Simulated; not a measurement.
# Ir4Ce2Sn4, r2SCAN: a self-consistent calculation at fixed positions

Program: an electronic-structure code (development build), plane waves with its own PAW datasets. The cell is disordered. It was generated, and needn't be a real material.

## Input

Lengths are in Å, energies in eV and positions fractional. Keys for the starting density, mixing and convergence are left out.

```yaml
crystal:
  lattice:
    - [6.762982, -0.093968, 0.217649]
    - [0.503846, 4.65067, -0.475385]
    - [0.425145, 0.465927, 6.92243]
  atoms:
    - { symbol: Ir, position: [0.48762, 0.023813, 0.22917] }
    - { symbol: Ir, position: [0.507632, 0.432252, 0.535376] }
    - { symbol: Ce, position: [0.39604, 0.975799, 0.810825] }
    - { symbol: Ce, position: [0.897394, 0.334289, 0.246703] }
    - { symbol: Sn, position: [0.731939, 0.859844, 0.489046] }
    - { symbol: Sn, position: [0.304625, 0.546199, 0.234761] }
    - { symbol: Ir, position: [0.601492, 0.457559, 0.964966] }
    - { symbol: Ir, position: [0.117756, 0.5176, 0.879532] }
    - { symbol: Sn, position: [0.863046, 0.282617, 0.677156] }
    - { symbol: Sn, position: [0.150054, 0.953394, 0.478913] }
kpoints:
  mp_grid: { grid: [3, 4, 3], shift: [0.0, 0.5, 0.0] }
magnetization:
  spin_polarized: false
scf:
  occupations: { method: fermi_dirac }
  lower_state_search: standard
hamiltonian:
  pseudopotentials: { kind: paw }
  xc: r2scan
basis:
  ecutwfc: 500
```

## Result

- Free energy: -85126.7491 eV per cell, -8512.6749 eV per atom (its zero depends on the PAW datasets)
- Energy extrapolated to zero smearing: -85126.5805 eV per cell
- Valence electrons: 148
- k-points at the start of the run: 18
- Spin: not polarised

Electrons near each atom are the smooth valence density's integral over a sphere (radii in Å: Ir 1.40, Ce 1.40, Sn 1.40). The spheres may overlap, only waves up to 11 Å⁻¹ are summed, and the values aren't ionic charges.

| Atom | Electrons |
|---|---|
| Ir 1 | 16.03 |
| Ir 2 | 16.04 |
| Ce 3 | 9.42 |
| Ce 4 | 9.46 |
| Sn 5 | 12.64 |
| Sn 6 | 12.65 |
| Ir 7 | 15.98 |
| Ir 8 | 15.86 |
| Sn 9 | 12.63 |
| Sn 10 | 12.55 |

Long-wave Fourier components of the smooth valence density, as its integral over the cell times exp(-iG·r), in electrons:

| h k l | d, Å | Re | Im |
|---|---|---|---|
| 0 0 1 | 6.917 | -11.9 | -2.32 |
| 1 0 0 | 6.709 | -21.6 | -1.70 |
| 1 0 1 | 5.063 | -8.35 | 4.09 |
| 0 1 0 | 4.680 | -17.1 | -11.3 |
| 1 0 -1 | 4.602 | 2.92 | -20.0 |
| 1 1 0 | 4.018 | 10.2 | -1.60 |
| 0 1 -1 | 3.943 | -26.4 | 7.23 |
| 0 1 1 | 3.812 | -16.1 | -13.3 |
| 1 -1 0 | 3.681 | -12.4 | 1.01 |
| 1 1 1 | 3.514 | -3.56 | 6.79 |
| 0 0 2 | 3.458 | 3.89 | 6.80 |
| 1 1 -1 | 3.436 | -16.4 | -4.50 |
| 1 -1 1 | 3.364 | -13.4 | 1.40 |
| 2 0 0 | 3.354 | 9.29 | -6.65 |

This state isn't known to be the ground state.
